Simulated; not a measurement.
# Ni5Sr, a composed functional: a self-consistent calculation at fixed positions

Program: an electronic-structure code (development build), plane waves with its own PAW datasets. The cell is a known structure type with other elements put in, then strained and with its atoms displaced. It was generated, and needn't be a real material.

## Input

Lengths are in Å, energies in eV and positions fractional. Keys for the starting density, mixing and convergence are left out.

```yaml
crystal:
  lattice:
    - [0.035647, 3.550321, 3.563561]
    - [3.546395, 0.020918, 3.57829]
    - [3.544885, 3.56354, 0.022428]
  atoms:
    - { symbol: Ni, position: [0.229456, 0.249664, 0.268168] }
    - { symbol: Sr, position: [0.958633, 0.056798, 0.048966] }
    - { symbol: Ni, position: [0.607999, 0.624412, 0.625884] }
    - { symbol: Ni, position: [0.115185, 0.63998, 0.59219] }
    - { symbol: Ni, position: [0.598485, 0.64225, 0.111317] }
    - { symbol: Ni, position: [0.627744, 0.130133, 0.664242] }
kpoints:
  mp_grid: { grid: [3, 3, 3], shift: [0, 0, 0] }
magnetization:
  spin_polarized: false
scf:
  occupations: { method: gaussian, width: 0.0167 }
hamiltonian:
  pseudopotentials: { kind: paw }
  xc:
    exchange: hjs_pbesol
    correlation: pbesol
    exx: { coeff: 0.214, omega: 0.275 }
basis:
  ecutwfc: 420
```

## Result

The hybrid ran on the mesh above. Its free energy and density were then corrected to a 5×5×5 mesh, by adding the change that a PBEsol run showed between the two meshes.

- Free energy: -32562.4693 eV per cell, -5427.0782 eV per atom (its zero depends on the PAW datasets)
- Valence electrons: 100
- k-points at the start of the run: 14
- Spin: not polarised

Electrons near each atom are the smooth valence density's integral over a sphere (radii in Å: Ni 1.38, Sr 1.40). The spheres may overlap, only waves up to 11 Å⁻¹ are summed, and the values aren't ionic charges.

| Atom | Electrons |
|---|---|
| Ni 1 | 17.21 |
| Sr 2 | 8.30 |
| Ni 3 | 17.62 |
| Ni 4 | 17.68 |
| Ni 5 | 17.71 |
| Ni 6 | 17.67 |

Long-wave Fourier components of the smooth valence density, as its integral over the cell times exp(-iG·r), in electrons:

| h k l | d, Å | Re | Im |
|---|---|---|---|
| 1 1 1 | 4.123 | -16.4 | -7.34 |
| 0 1 0 | 4.091 | -13.9 | 5.87 |
| 0 0 1 | 4.089 | -15.5 | 5.46 |
| 1 0 0 | 4.068 | -15.5 | 5.81 |
| 1 1 0 | 3.560 | -5.32 | -2.38 |
| 1 0 1 | 3.546 | -19.0 | -0.88 |
| 0 1 1 | 3.527 | -4.23 | -2.26 |
| 1 2 1 | 2.519 | 15.8 | 1.82 |
| 2 1 1 | 2.515 | 15.3 | -4.22 |
| 1 1 2 | 2.513 | 12.8 | -9.41 |
| 0 1 -1 | 2.510 | 15.8 | -2.51 |
| 1 0 -1 | 2.493 | 14.8 | 9.86 |
| 1 -1 0 | 2.489 | 14.7 | 6.10 |
| 2 2 1 | 2.153 | 17.8 | -29.0 |

This state isn't known to be the ground state.
